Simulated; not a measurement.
# PGe2, PBE: a self-consistent calculation at fixed positions

Program: an electronic-structure code (development build), plane waves with its own PAW datasets. The cell is a crystal's, with a point defect. It was generated, and needn't be a real material.

## Input

Lengths are in Å, energies in eV and positions fractional. Keys for the starting density, mixing and convergence are left out.

```yaml
crystal:
  lattice:
    - [-1.74532, 5.264855, 2.779031]
    - [3.512895, 0.006449, 0.001845]
    - [1.758219, 1.752933, -2.766995]
  atoms:
    - { symbol: P, position: [0.712216, 0.404601, 0.93714] }
    - { symbol: Ge, position: [0.004576, 0.010253, 0.987262] }
    - { symbol: Ge, position: [0.512008, 0.974125, 0.500557] }
kpoints:
  mp_grid: { grid: [3, 6, 6], shift: [0.0, 0.5, 0.0] }
magnetization:
  spin_polarized: false
scf:
  occupations: { method: fermi_dirac }
  lower_state_search: "off"
hamiltonian:
  pseudopotentials: { kind: paw }
  xc: pbe
basis:
  ecutwfc: 420
```

## Result

- Free energy: -9344.1622 eV per cell, -3114.7207 eV per atom (its zero depends on the PAW datasets)
- Energy extrapolated to zero smearing: -9344.1389 eV per cell
- Valence electrons: 33
- k-points at the start of the run: 54
- Spin: not polarised

Electrons near each atom are the smooth valence density's integral over a sphere (radii in Å: P 1.39, Ge 1.40). The spheres may overlap, only waves up to 11 Å⁻¹ are summed, and the values aren't ionic charges.

| Atom | Electrons |
|---|---|
| P 1 | 4.82 |
| Ge 2 | 12.65 |
| Ge 3 | 13.01 |

Long-wave Fourier components of the smooth valence density, as its integral over the cell times exp(-iG·r), in electrons:

| h k l | d, Å | Re | Im |
|---|---|---|---|
| 1 0 0 | 5.938 | -0.89 | 4.28 |
| 0 0 1 | 3.265 | 1.88 | 1.68 |
| 0 1 1 | 3.024 | -0.92 | -2.89 |
| 1 -1 0 | 3.018 | -0.44 | 0.92 |
| 2 0 0 | 2.969 | 17.3 | -2.78 |
| 0 1 0 | 2.968 | 17.5 | -0.05 |
| 1 -1 -1 | 2.966 | 17.7 | -3.89 |
| 1 0 1 | 2.960 | 18.0 | 1.15 |
| 1 0 -1 | 2.771 | 18.4 | -0.10 |
| 1 1 1 | 2.487 | 18.1 | 0.24 |
| 2 -1 0 | 2.478 | 17.7 | -2.72 |
| 1 1 0 | 2.398 | 0.67 | -2.12 |
| 2 -1 -1 | 2.392 | 1.17 | 1.50 |
| 2 0 1 | 2.287 | -0.46 | 0.92 |

This state isn't known to be the ground state.
